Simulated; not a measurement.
# Co2CrGa, r2SCAN: a self-consistent calculation at fixed positions

Program: an electronic-structure code (development build), plane waves with its own PAW datasets. The cell is strained, with displaced atoms. It was generated, and needn't be a real material.

## Input

Lengths are in Å, energies in eV and positions fractional. Keys for the starting density, mixing and convergence are left out.

```yaml
crystal:
  lattice:
    - [0.000218, 2.908961, 2.907289]
    - [2.890543, 0.009223, 2.898284]
    - [2.897871, 2.907284, 0.001896]
  atoms:
    - { symbol: Co, position: [0.222285, 0.293021, 0.250179] }
    - { symbol: Co, position: [0.723094, 0.831712, 0.70452] }
    - { symbol: Cr, position: [0.015799, 0.955506, 0.97494] }
    - { symbol: Ga, position: [0.430095, 0.626013, 0.492528] }
kpoints:
  mp_grid: { grid: [5, 5, 5], shift: [0.0, 0.5, 0.5] }
magnetization:
  spin_polarized: false
scf:
  occupations: { method: fermi_dirac }
  lower_state_search: "off"
hamiltonian:
  pseudopotentials: { kind: paw }
  xc: r2scan
basis:
  ecutwfc: 500
```

## Result

- Free energy: -17434.2997 eV per cell, -4358.5749 eV per atom (its zero depends on the PAW datasets)
- Energy extrapolated to zero smearing: -17434.1909 eV per cell
- Valence electrons: 61
- k-points at the start of the run: 63
- Spin: not polarised

Electrons near each atom are the smooth valence density's integral over a sphere (radii in Å: Co 1.39, Cr 1.40, Ga 1.40). The spheres may overlap, only waves up to 11 Å⁻¹ are summed, and the values aren't ionic charges.

| Atom | Electrons |
|---|---|
| Co 1 | 16.99 |
| Co 2 | 16.91 |
| Cr 3 | 13.78 |
| Ga 4 | 12.61 |

Long-wave Fourier components of the smooth valence density, as the integral over the cell of the density times exp(-iG·r), in electrons:

| h k l | d, Å | Re | Im |
|---|---|---|---|
| 1 1 1 | 3.353 | 0.79 | 6.23 |
| 1 0 0 | 3.352 | 1.34 | -5.11 |
| 0 0 1 | 3.350 | -3.51 | 0.59 |
| 0 1 0 | 3.339 | 5.88 | 8.43 |
| 1 0 1 | 2.904 | -6.34 | -2.90 |
| 1 1 0 | 2.902 | -6.66 | 3.98 |
| 0 1 1 | 2.894 | -9.27 | 3.99 |
| 2 1 1 | 2.056 | 33.0 | 4.37 |
| 1 1 2 | 2.052 | 31.9 | 2.62 |
| 1 0 -1 | 2.052 | 32.3 | 1.56 |
| 0 1 -1 | 2.049 | 27.6 | -14.0 |
| 1 -1 0 | 2.047 | 24.9 | 14.5 |
| 1 2 1 | 2.047 | 25.9 | -11.1 |
| 2 1 2 | 1.753 | -3.58 | 0.38 |

This state isn't known to be the ground state. Spin polarisation was switched off, and a magnetic state may lie much lower.
